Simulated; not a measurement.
# BrS2, PBE: a self-consistent calculation at fixed positions

Program: an electronic-structure code (development build), plane waves with its own PAW datasets. The system is an isolated atom, molecule or cluster in a periodic box.

## Input

Lengths are in Å, energies in eV and positions fractional. Keys for the starting density, mixing and convergence are left out.

```yaml
crystal:
  lattice:
    - [13.040732, 0.0, 0.0]
    - [0.0, 13.987559, 0.0]
    - [0.0, 0.0, 14.227101]
  atoms:
    - { symbol: Br, position: [0.545087425, 0.575880746, 0.583021641] }
    - { symbol: S, position: [0.524024304, 0.430529745, 0.541930592] }
    - { symbol: S, position: [0.454912575, 0.424119254, 0.416978359] }
kpoints:
  mp_grid: { grid: [1, 1, 1], shift: [0.0, 0.0, 0.0] }
magnetization:
  spin_polarized: false
scf:
  occupations: { method: fermi_dirac }
  lower_state_search: "off"
hamiltonian:
  pseudopotentials: { kind: paw }
  xc: pbe
basis:
  ecutwfc: 420
```

## Result

- Free energy: -4586.4483 eV per cell, -1528.8161 eV per atom (its zero depends on the PAW datasets)
- Energy extrapolated to zero smearing: -4586.3790 eV per cell
- Valence electrons: 19
- k-points at the start of the run: 1
- Spin: not polarised

Electrons near each atom are the smooth valence density's integral over a sphere (radii in Å: Br 1.40, S 1.32). The spheres may overlap, only waves up to 11 Å⁻¹ are summed, and the values aren't ionic charges.

| Atom | Electrons |
|---|---|
| Br 1 | 6.13 |
| S 2 | 5.46 |
| S 3 | 5.26 |

Long-wave Fourier components of the smooth valence density, as its integral over the cell times exp(-iG·r), in electrons:

| h k l | d, Å | Re | Im |
|---|---|---|---|
| 0 0 1 | 14.227 | -16.4 | 1.90 |
| 0 1 0 | 13.988 | -16.3 | -2.01 |
| 1 0 0 | 13.041 | -17.5 | 1.09 |
| 0 1 1 | 9.974 | 11.9 | 0.25 |
| 0 1 -1 | 9.974 | 16.2 | 3.58 |
| 1 0 1 | 9.613 | 13.3 | -2.74 |
| 1 0 -1 | 9.613 | 17.0 | 0.80 |
| 1 1 0 | 9.538 | 13.9 | 0.96 |
| 1 -1 0 | 9.538 | 16.2 | -2.87 |
| 1 1 1 | 7.923 | -8.52 | 0.61 |
| 1 1 -1 | 7.923 | -15.6 | -2.55 |
| 1 -1 1 | 7.923 | -14.3 | 4.19 |
| 1 -1 -1 | 7.923 | -13.6 | 1.15 |
| 0 0 2 | 7.114 | 10.0 | -3.12 |

This state isn't known to be the ground state.
